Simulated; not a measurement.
# Ca2Si4O10, a composed functional: a self-consistent calculation at fixed positions

Program: an electronic-structure code (development build), plane waves with its own PAW datasets. The cell matches entry 9002039 of the Crystallography Open Database, at 1.037 times its volume per atom.

## Input

Lengths are in Å, energies in eV and positions fractional. Keys for the starting density, mixing and convergence are left out.

```yaml
crystal:
  lattice:
    - [-6.62226714, 0.0, 0.0]
    - [-1.26295733, -4.24673249, 2.95025392]
    - [-1.26295733, 4.24673249, 2.95025392]
  atoms:
    - { symbol: Ca, position: [0.75, 0.82941, 0.67059] }
    - { symbol: Ca, position: [0.25, 0.17059, 0.32941] }
    - { symbol: Si, position: [0.5, 0.5, 0.0] }
    - { symbol: Si, position: [0.0, 0.5, 0.0] }
    - { symbol: Si, position: [0.25, 0.81343, 0.68657] }
    - { symbol: Si, position: [0.75, 0.18657, 0.31343] }
    - { symbol: O, position: [0.25, 0.441, 0.059] }
    - { symbol: O, position: [0.75, 0.559, 0.941] }
    - { symbol: O, position: [0.0858, 0.1299, 0.7655] }
    - { symbol: O, position: [0.4142, 0.7345, 0.3701] }
    - { symbol: O, position: [0.9142, 0.8701, 0.2345] }
    - { symbol: O, position: [0.5858, 0.2655, 0.6299] }
    - { symbol: O, position: [0.6042, 0.2031, 0.1031] }
    - { symbol: O, position: [0.8958, 0.3969, 0.2969] }
    - { symbol: O, position: [0.3958, 0.7969, 0.8969] }
    - { symbol: O, position: [0.1042, 0.6031, 0.7031] }
kpoints:
  mp_grid: { grid: [3, 4, 4], shift: [0.0, 0.0, 0.0] }
magnetization:
  spin_polarized: false
scf:
  occupations: { method: fermi_dirac }
  lower_state_search: "off"
hamiltonian:
  pseudopotentials: { kind: paw }
  xc: { exchange: rpw86, correlation: pbe }
basis:
  ecutwfc: 420
```

## Result

- Free energy: -12014.9085 eV per cell, -750.9318 eV per atom (its zero depends on the PAW datasets)
- Energy extrapolated to zero smearing: -12014.9085 eV per cell
- Valence electrons: 96
- k-points at the start of the run: 17
- Spin: not polarised

Electrons near each atom are the smooth valence density's integral over a sphere (radii in Å: Ca 1.40, Si 1.40, O 0.95). The spheres may overlap, only waves up to 11 Å⁻¹ are summed, and the values aren't ionic charges.

| Atom | Electrons |
|---|---|
| Ca 1 | 8.61 |
| Ca 2 | 8.61 |
| Si 3 | 5.78 |
| Si 4 | 5.78 |
| Si 5 | 6.89 |
| Si 6 | 6.89 |
| O 7 | 5.94 |
| O 8 | 5.94 |
| O 9 | 5.88 |
| O 10 | 5.88 |
| O 11 | 5.88 |
| O 12 | 5.88 |
| O 13 | 5.92 |
| O 14 | 5.92 |
| O 15 | 5.92 |
| O 16 | 5.92 |

Long-wave Fourier components of the smooth valence density, as its integral over the cell times exp(-iG·r), in electrons:

| h k l | d, Å | Re | Im |
|---|---|---|---|
| 0 0 1 | 4.846 | 4.72 | 0.00 |
| 0 1 0 | 4.846 | -4.72 | 0.00 |
| 1 0 1 | 4.581 | -3.54 | 0.00 |
| 1 1 0 | 4.581 | -3.54 | 0.00 |
| 0 1 -1 | 4.247 | 1.96 | 0.00 |
| 1 1 -1 | 3.483 | 1.43 | 0.00 |
| 1 -1 1 | 3.483 | -1.43 | 0.00 |
| 1 0 -1 | 3.306 | -0.24 | 0.00 |
| 1 -1 0 | 3.306 | -0.24 | 0.00 |
| 2 0 1 | 3.062 | 15.2 | 0.00 |
| 2 1 0 | 3.062 | -15.2 | 0.00 |
| 2 0 0 | 3.044 | -7.55 | 0.00 |
| 0 1 1 | 2.950 | -15.5 | 0.00 |
| 2 1 1 | 2.720 | 17.8 | 0.00 |

This state isn't known to be the ground state.
